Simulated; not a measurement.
# Tb2Zn6, PBE +U: a self-consistent calculation at fixed positions

Program: an electronic-structure code (development build), plane waves with its own PAW datasets. The cell is a known structure type with other elements put in, at an estimated volume. It was generated, and needn't be a real material.

## Input

Lengths are in Å, energies in eV and positions fractional. Keys for the starting density, mixing and convergence are left out.

```yaml
crystal:
  lattice:
    - [8.21394583, 0.0, 0.0]
    - [0.0, 4.10697291, 0.0]
    - [0.0, 0.0, 4.10697291]
  atoms:
    - { symbol: Tb, position: [0.0, 0.0, 0.0], spin: 6.0 }
    - { symbol: Tb, position: [0.5, 0.0, 0.0], spin: 6.0 }
    - { symbol: Zn, position: [0.0, 0.5, 0.5], spin: 0.0 }
    - { symbol: Zn, position: [0.5, 0.5, 0.5], spin: 0.0 }
    - { symbol: Zn, position: [0.25, 0.0, 0.5], spin: 0.0 }
    - { symbol: Zn, position: [0.75, 0.0, 0.5], spin: 0.0 }
    - { symbol: Zn, position: [0.25, 0.5, 0.0], spin: 0.0 }
    - { symbol: Zn, position: [0.75, 0.5, 0.0], spin: 0.0 }
kpoints:
  mp_grid: { grid: [3, 5, 5], shift: [0.5, 0.0, 0.0] }
magnetization:
  spin_polarized: true
scf:
  occupations: { method: fermi_dirac }
hamiltonian:
  pseudopotentials: { kind: paw }
  xc: pbe
  hubbard:
    projectors: all-electron-ortho-atomic
    sites: [{ species: Tb, l: f, u_eff: 3.59 }]
basis:
  ecutwfc: 420
```

## Result

- Free energy: -39802.2040 eV per cell, -4975.2755 eV per atom (its zero depends on the PAW datasets)
- Energy extrapolated to zero smearing: -39802.1064 eV per cell
- Valence electrons: 110
- k-points at the start of the run: 38 (the crystal's symmetry wasn't imposed)
- Spin: collinear
- Total spin moment of the cell: about 12.9 μB

Electrons near each atom are the smooth valence density's integral over a sphere (radii in Å: Tb 1.40, Zn 1.40). The spheres may overlap, only waves up to 11 Å⁻¹ are summed, and the values aren't ionic charges. The spin moments are the program's own, from other spheres that don't overlap.

| Atom | Electrons | Spin moment, μB |
|---|---|---|
| Tb 1 | 16.89 | 6.13 |
| Tb 2 | 16.89 | 6.13 |
| Zn 3 | 11.31 | 0.02 |
| Zn 4 | 11.31 | 0.02 |
| Zn 5 | 11.31 | 0.03 |
| Zn 6 | 11.31 | 0.03 |
| Zn 7 | 11.31 | 0.04 |
| Zn 8 | 11.31 | 0.04 |

Long-wave Fourier components of the smooth valence density, as its integral over the cell times exp(-iG·r), in electrons:

| h k l | d, Å | Re | Im |
|---|---|---|---|
| 2 0 0 | 4.107 | 8.72 | 0.00 |
| 0 0 1 | 4.107 | 8.71 | 0.00 |
| 0 1 0 | 4.107 | 8.71 | 0.00 |
| 2 0 1 | 2.904 | 5.75 | 0.00 |
| 2 0 -1 | 2.904 | 5.75 | 0.00 |
| 2 1 0 | 2.904 | 5.74 | 0.00 |
| 2 -1 0 | 2.904 | 5.74 | 0.00 |
| 0 1 1 | 2.904 | 5.74 | 0.00 |
| 0 1 -1 | 2.904 | 5.74 | 0.00 |
| 2 1 1 | 2.371 | 61.8 | 0.00 |
| 2 1 -1 | 2.371 | 61.8 | 0.00 |
| 2 -1 1 | 2.371 | 61.8 | 0.00 |
| 2 -1 -1 | 2.371 | 61.8 | 0.00 |
| 4 0 0 | 2.054 | 54.7 | 0.00 |

This state isn't known to be the ground state. An open f shell has many self-consistent states, and a run often ends in a higher one.
